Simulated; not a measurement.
# NRhMn3, a composed functional: a self-consistent calculation at fixed positions

Program: an electronic-structure code (development build), plane waves with its own PAW datasets. The cell matches entry 1537736 of the Crystallography Open Database, at 1.034 times its volume per atom.

## Input

Lengths are in Å, energies in eV and positions fractional. Keys for the starting density, mixing and convergence are left out.

```yaml
crystal:
  lattice:
    - [3.97921784, 0.0, 0.0]
    - [0.0, 3.97921784, 0.0]
    - [0.0, 0.0, 3.97921784]
  atoms:
    - { symbol: "N", position: [0.0, 0.0, 0.0] }
    - { symbol: Rh, position: [0.5, 0.5, 0.5], spin: 1.0 }
    - { symbol: Mn, position: [0.0, 0.5, 0.5], spin: 4.5 }
    - { symbol: Mn, position: [0.5, 0.0, 0.5], spin: 4.5 }
    - { symbol: Mn, position: [0.5, 0.5, 0.0], spin: 4.5 }
kpoints:
  mp_grid: { grid: [5, 5, 5], shift: [0, 0, 0] }
magnetization:
  spin_polarized: true
scf:
  occupations: { method: fermi_dirac }
hamiltonian:
  pseudopotentials: { kind: paw }
  xc:
    exchange: hjs_pbesol
    correlation: pbesol
    exx: { coeff: 0.168, omega: 0.265 }
basis:
  ecutwfc: 420
```

## Result

- Free energy: -18337.2013 eV per cell, -3667.4403 eV per atom (its zero depends on the PAW datasets)
- Energy extrapolated to zero smearing: -18337.1505 eV per cell
- Valence electrons: 67
- k-points at the start of the run: 10
- Spin: collinear
- Total spin moment of the cell: about 3.5 μB

Electrons near each atom are the smooth valence density's integral over a sphere (radii in Å: N 1.02, Rh 1.40, Mn 1.40). The spheres may overlap, only waves up to 11 Å⁻¹ are summed, and the values aren't ionic charges. The spin moments are the program's own, from other spheres that don't overlap.

| Atom | Electrons | Spin moment, μB |
|---|---|---|
| N 1 | 4.33 | 0.04 |
| Rh 2 | 19.23 | 0.09 |
| Mn 3 | 15.77 | -3.33 |
| Mn 4 | 15.80 | 3.14 |
| Mn 5 | 15.80 | 3.14 |

Long-wave Fourier components of the smooth valence density, as its integral over the cell times exp(-iG·r), in electrons:

| h k l | d, Å | Re | Im |
|---|---|---|---|
| 0 0 1 | 3.979 | -20.9 | 0.00 |
| 0 1 0 | 3.979 | -20.9 | 0.00 |
| 1 0 0 | 3.979 | -20.9 | 0.00 |
| 0 1 1 | 2.814 | 3.41 | 0.00 |
| 0 1 -1 | 2.814 | 3.41 | 0.00 |
| 1 0 1 | 2.814 | 3.44 | 0.00 |
| 1 0 -1 | 2.814 | 3.44 | 0.00 |
| 1 1 0 | 2.814 | 3.44 | 0.00 |
| 1 -1 0 | 2.814 | 3.44 | 0.00 |
| 1 1 1 | 2.297 | 20.0 | 0.00 |
| 1 1 -1 | 2.297 | 20.0 | 0.00 |
| 1 -1 1 | 2.297 | 20.0 | 0.00 |
| 1 -1 -1 | 2.297 | 20.0 | 0.00 |
| 0 0 2 | 1.990 | 31.0 | 0.00 |

This state isn't known to be the ground state.
